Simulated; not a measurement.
# Zr4Cu2S8, PBE: a self-consistent calculation at fixed positions

Program: an electronic-structure code (development build), plane waves with its own PAW datasets. The cell is strained, with displaced atoms. It was generated, and needn't be a real material.

## Input

Lengths are in Å, energies in eV and positions fractional. Keys for the starting density, mixing and convergence are left out.

```yaml
crystal:
  lattice:
    - [0.002597, 5.213972, 5.118997]
    - [5.150464, -0.007198, 5.128793]
    - [5.163972, 5.237275, -0.020706]
  atoms:
    - { symbol: Zr, position: [0.615101, 0.629981, 0.638325] }
    - { symbol: Zr, position: [0.120576, 0.621779, 0.640723] }
    - { symbol: Zr, position: [0.625678, 0.624517, 0.133133] }
    - { symbol: Zr, position: [0.631035, 0.123781, 0.618001] }
    - { symbol: Cu, position: [0.007114, 0.006903, 0.998659], spin: 1.0 }
    - { symbol: Cu, position: [0.254867, 0.256413, 0.252631], spin: 1.0 }
    - { symbol: S, position: [0.380674, 0.376621, 0.365241] }
    - { symbol: S, position: [0.378533, 0.867182, 0.876069] }
    - { symbol: S, position: [0.379907, 0.370428, 0.874528] }
    - { symbol: S, position: [0.876904, 0.39066, 0.866531] }
    - { symbol: S, position: [0.863318, 0.363242, 0.37578] }
    - { symbol: S, position: [0.855887, 0.884804, 0.890163] }
    - { symbol: S, position: [0.365073, 0.882915, 0.371104] }
    - { symbol: S, position: [0.864852, 0.884265, 0.37559] }
kpoints:
  mp_grid: { grid: [3, 3, 3], shift: [0.0, 0.0, 0.0] }
magnetization:
  spin_polarized: true
scf:
  occupations: { method: fermi_dirac }
hamiltonian:
  pseudopotentials: { kind: paw }
  xc: pbe
basis:
  ecutwfc: 420
```

## Result

- Free energy: -37220.5677 eV per cell, -2658.6120 eV per atom (its zero depends on the PAW datasets)
- Energy extrapolated to zero smearing: -37220.4871 eV per cell
- Valence electrons: 134
- k-points at the start of the run: 14
- Spin: collinear, with every site's spin moment under 0.01 μB

Electrons near each atom are the smooth valence density's integral over a sphere (radii in Å: Zr 1.40, Cu 1.40, S 1.32). The spheres may overlap, only waves up to 11 Å⁻¹ are summed, and the values aren't ionic charges.

| Atom | Electrons |
|---|---|
| Zr 1 | 10.07 |
| Zr 2 | 10.04 |
| Zr 3 | 10.12 |
| Zr 4 | 10.14 |
| Cu 5 | 18.80 |
| Cu 6 | 18.88 |
| S 7 | 5.56 |
| S 8 | 5.56 |
| S 9 | 5.52 |
| S 10 | 5.57 |
| S 11 | 5.53 |
| S 12 | 5.50 |
| S 13 | 5.49 |
| S 14 | 5.51 |

Long-wave Fourier components of the smooth valence density, as its integral over the cell times exp(-iG·r), in electrons:

| h k l | d, Å | Re | Im |
|---|---|---|---|
| 0 0 1 | 5.995 | 4.66 | -3.67 |
| 0 1 0 | 5.974 | 3.72 | -4.93 |
| 1 1 1 | 5.963 | 4.61 | 2.10 |
| 1 0 0 | 5.959 | 2.44 | -3.74 |
| 1 0 1 | 5.229 | 0.53 | 0.16 |
| 0 1 1 | 5.156 | -2.28 | 0.40 |
| 1 1 0 | 5.134 | 0.36 | -0.21 |
| 1 1 2 | 3.677 | 31.3 | -0.73 |
| 0 1 -1 | 3.674 | 31.3 | 1.18 |
| 1 -1 0 | 3.666 | 31.3 | 1.36 |
| 2 1 1 | 3.653 | 31.2 | -5.04 |
| 1 0 -1 | 3.642 | 31.2 | -1.89 |
| 1 2 1 | 3.634 | 31.0 | -2.22 |
| 1 0 2 | 3.152 | 24.5 | 23.2 |

This state isn't known to be the ground state.
